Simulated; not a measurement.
# TlWO6La2, r2SCAN: a self-consistent calculation at fixed positions

Program: an electronic-structure code (development build), plane waves with its own PAW datasets. The cell is a known structure type with other elements put in, at an estimated volume. It was generated, and needn't be a real material.

## Input

Lengths are in Å, energies in eV and positions fractional. Keys for the starting density, mixing and convergence are left out.

```yaml
crystal:
  lattice:
    - [0.0, 4.081818, 4.081818]
    - [4.081818, 0.0, 4.081818]
    - [4.081818, 4.081818, 0.0]
  atoms:
    - { symbol: Tl, position: [0.5, 0.5, 0.5] }
    - { symbol: W, position: [0.0, 0.0, 0.0] }
    - { symbol: O, position: [0.725, 0.275, 0.275] }
    - { symbol: O, position: [0.275, 0.725, 0.275] }
    - { symbol: O, position: [0.275, 0.725, 0.725] }
    - { symbol: O, position: [0.725, 0.275, 0.725] }
    - { symbol: O, position: [0.275, 0.275, 0.725] }
    - { symbol: O, position: [0.725, 0.725, 0.275] }
    - { symbol: La, position: [0.25, 0.25, 0.25] }
    - { symbol: La, position: [0.75, 0.75, 0.75] }
kpoints:
  mp_grid: { grid: [4, 4, 4], shift: [0.0, 0.0, 0.0] }
magnetization:
  spin_polarized: false
scf:
  occupations: { method: gaussian, width: 0.1089 }
  lower_state_search: "off"
hamiltonian:
  pseudopotentials: { kind: paw }
  xc: r2scan
basis:
  ecutwfc: 500
```

## Result

- Free energy: -37790.8141 eV per cell, -3779.0814 eV per atom (its zero depends on the PAW datasets)
- Energy extrapolated to zero smearing: -37790.7851 eV per cell
- Valence electrons: 85
- k-points at the start of the run: 8
- Spin: not polarised

Electrons near each atom are the smooth valence density's integral over a sphere (radii in Å: Tl 1.40, W 1.40, O 0.95, La 1.40). The spheres may overlap, only waves up to 11 Å⁻¹ are summed, and the values aren't ionic charges.

| Atom | Electrons |
|---|---|
| Tl 1 | 13.94 |
| W 2 | 12.23 |
| O 3 | 5.82 |
| O 4 | 5.82 |
| O 5 | 5.82 |
| O 6 | 5.82 |
| O 7 | 5.82 |
| O 8 | 5.82 |
| La 9 | 8.03 |
| La 10 | 8.03 |

Long-wave Fourier components of the smooth valence density, as its integral over the cell times exp(-iG·r), in electrons:

| h k l | d, Å | Re | Im |
|---|---|---|---|
| 0 0 1 | 4.713 | -4.33 | 0.00 |
| 0 1 0 | 4.713 | -4.33 | 0.00 |
| 1 0 0 | 4.713 | -4.33 | 0.00 |
| 1 1 1 | 4.713 | -4.33 | 0.00 |
| 0 1 1 | 4.082 | 17.5 | 0.00 |
| 1 0 1 | 4.082 | 17.5 | 0.00 |
| 1 1 0 | 4.082 | 17.5 | 0.00 |
| 1 2 1 | 2.886 | 13.1 | 0.00 |
| 2 1 1 | 2.886 | 13.1 | 0.00 |
| 0 1 -1 | 2.886 | 13.1 | 0.00 |
| 1 0 -1 | 2.886 | 13.1 | 0.00 |
| 1 1 2 | 2.886 | 13.1 | 0.00 |
| 1 -1 0 | 2.886 | 13.1 | 0.00 |
| 0 1 2 | 2.461 | 1.24 | 0.00 |

This state isn't known to be the ground state.
